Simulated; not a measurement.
# B6Th, r2SCAN: a self-consistent calculation at fixed positions

Program: an electronic-structure code (development build), plane waves with its own PAW datasets. The cell matches entry 1511649 of the Crystallography Open Database, at 0.995 times its volume per atom.

## Input

Lengths are in Å, energies in eV and positions fractional. Keys for the starting density, mixing and convergence are left out.

```yaml
crystal:
  lattice:
    - [4.086183, 0.0, 0.0]
    - [0.0, 4.086183, 0.0]
    - [0.0, 0.0, 4.086183]
  atoms:
    - { symbol: B, position: [0.197, 0.5, 0.5] }
    - { symbol: B, position: [0.5, 0.197, 0.5] }
    - { symbol: B, position: [0.803, 0.5, 0.5] }
    - { symbol: B, position: [0.5, 0.803, 0.5] }
    - { symbol: B, position: [0.5, 0.5, 0.197] }
    - { symbol: B, position: [0.5, 0.5, 0.803] }
    - { symbol: Th, position: [0.0, 0.0, 0.0] }
kpoints:
  mp_grid: { grid: [5, 5, 5], shift: [0.5, 0.5, 0.5] }
magnetization:
  spin_polarized: false
scf:
  occupations: { method: fermi_dirac }
  lower_state_search: "off"
hamiltonian:
  pseudopotentials: { kind: paw }
  xc: r2scan
basis:
  ecutwfc: 500
```

## Result

- Free energy: -14187.6409 eV per cell, -2026.8058 eV per atom (its zero depends on the PAW datasets)
- Energy extrapolated to zero smearing: -14187.6244 eV per cell
- Valence electrons: 30
- k-points at the start of the run: 10
- Spin: not polarised

Electrons near each atom are the smooth valence density's integral over a sphere (radii in Å: B 1.15, Th 1.40). The spheres may overlap, only waves up to 11 Å⁻¹ are summed, and the values aren't ionic charges.

| Atom | Electrons |
|---|---|
| B 1 | 3.72 |
| B 2 | 3.72 |
| B 3 | 3.72 |
| B 4 | 3.72 |
| B 5 | 3.72 |
| B 6 | 3.72 |
| Th 7 | 8.53 |

Long-wave Fourier components of the smooth valence density, as its integral over the cell times exp(-iG·r), in electrons:

| h k l | d, Å | Re | Im |
|---|---|---|---|
| 0 0 1 | 4.086 | -0.53 | 0.00 |
| 0 1 0 | 4.086 | -0.53 | 0.00 |
| 1 0 0 | 4.086 | -0.53 | 0.00 |
| 0 1 1 | 2.889 | 4.38 | 0.00 |
| 0 1 -1 | 2.889 | 4.38 | 0.00 |
| 1 0 1 | 2.889 | 4.38 | 0.00 |
| 1 0 -1 | 2.889 | 4.38 | 0.00 |
| 1 1 0 | 2.889 | 4.38 | 0.00 |
| 1 -1 0 | 2.889 | 4.38 | 0.00 |
| 1 1 1 | 2.359 | 3.94 | 0.00 |
| 1 1 -1 | 2.359 | 3.94 | 0.00 |
| 1 -1 1 | 2.359 | 3.94 | 0.00 |
| 1 -1 -1 | 2.359 | 3.94 | 0.00 |
| 0 0 2 | 2.043 | 2.66 | 0.00 |

This state isn't known to be the ground state.
